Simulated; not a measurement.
# Ce2P2, a composed functional +U: a self-consistent calculation at fixed positions

Program: an electronic-structure code (development build), plane waves with its own PAW datasets. The cell is a known structure type with other elements put in, at an estimated volume. It was generated, and needn't be a real material.

## Input

Lengths are in Å, energies in eV and positions fractional. Keys for the starting density, mixing and convergence are left out.

```yaml
crystal:
  lattice:
    - [2.936817, 2.936817, 5.873634]
    - [5.873634, 2.936817, 2.936817]
    - [2.936817, 5.873634, 2.936817]
  atoms:
    - { symbol: Ce, position: [0.0, 0.0, 0.0], spin: 1.0 }
    - { symbol: Ce, position: [0.5, 0.5, 0.5], spin: 1.0 }
    - { symbol: P, position: [0.25, 0.25, 0.25] }
    - { symbol: P, position: [0.75, 0.75, 0.75] }
kpoints:
  mp_grid: { grid: [5, 5, 5], shift: [0.5, 0.5, 0.5] }
magnetization:
  spin_polarized: true
scf:
  occupations: { method: fermi_dirac, width: 0.0758 }
hamiltonian:
  pseudopotentials: { kind: paw }
  xc:
    exchange: { pbe: { weight: 1.0, kappa: 0.49, mu: 0.1651 } }
    correlation: pbe
  hubbard:
    projectors: atomic
    sites: [{ species: Ce, l: f, u: 3.9, j: 0.52 }]
basis:
  ecutwfc: 420
```

## Result

- Free energy: -14514.9357 eV per cell, -3628.7339 eV per atom (its zero depends on the PAW datasets)
- Energy extrapolated to zero smearing: -14514.9273 eV per cell
- Valence electrons: 34
- k-points at the start of the run: 19
- Spin: collinear
- Total spin moment of the cell: about 1.8 μB

Electrons near each atom are the smooth valence density's integral over a sphere (radii in Å: Ce 1.40, P 1.39). The spheres may overlap, only waves up to 11 Å⁻¹ are summed, and the values aren't ionic charges. The spin moments are the program's own, from other spheres that don't overlap.

| Atom | Electrons | Spin moment, μB |
|---|---|---|
| Ce 1 | 9.30 | 0.92 |
| Ce 2 | 9.30 | 0.92 |
| P 3 | 4.56 | -0.05 |
| P 4 | 4.56 | -0.05 |

Long-wave Fourier components of the smooth valence density, as its integral over the cell times exp(-iG·r), in electrons:

| h k l | d, Å | Re | Im |
|---|---|---|---|
| 0 1 1 | 3.391 | 6.34 | 0.00 |
| 1 0 1 | 3.391 | 6.34 | 0.00 |
| 1 1 0 | 3.391 | 6.34 | 0.00 |
| 2 2 2 | 3.391 | 6.33 | 0.00 |
| 2 1 1 | 2.937 | 12.3 | 0.00 |
| 1 1 2 | 2.937 | 12.3 | 0.00 |
| 1 2 1 | 2.937 | 12.3 | 0.00 |
| 0 1 -1 | 2.077 | 4.39 | 0.00 |
| 1 0 -1 | 2.077 | 4.39 | 0.00 |
| 1 -1 0 | 2.077 | 4.39 | 0.00 |
| 2 3 3 | 2.077 | 4.37 | 0.00 |
| 3 2 3 | 2.077 | 4.37 | 0.00 |
| 3 3 2 | 2.077 | 4.37 | 0.00 |
| 4 3 3 | 1.771 | 1.59 | 0.00 |

This state isn't known to be the ground state. An open f shell has many self-consistent states, and a run often ends in a higher one.
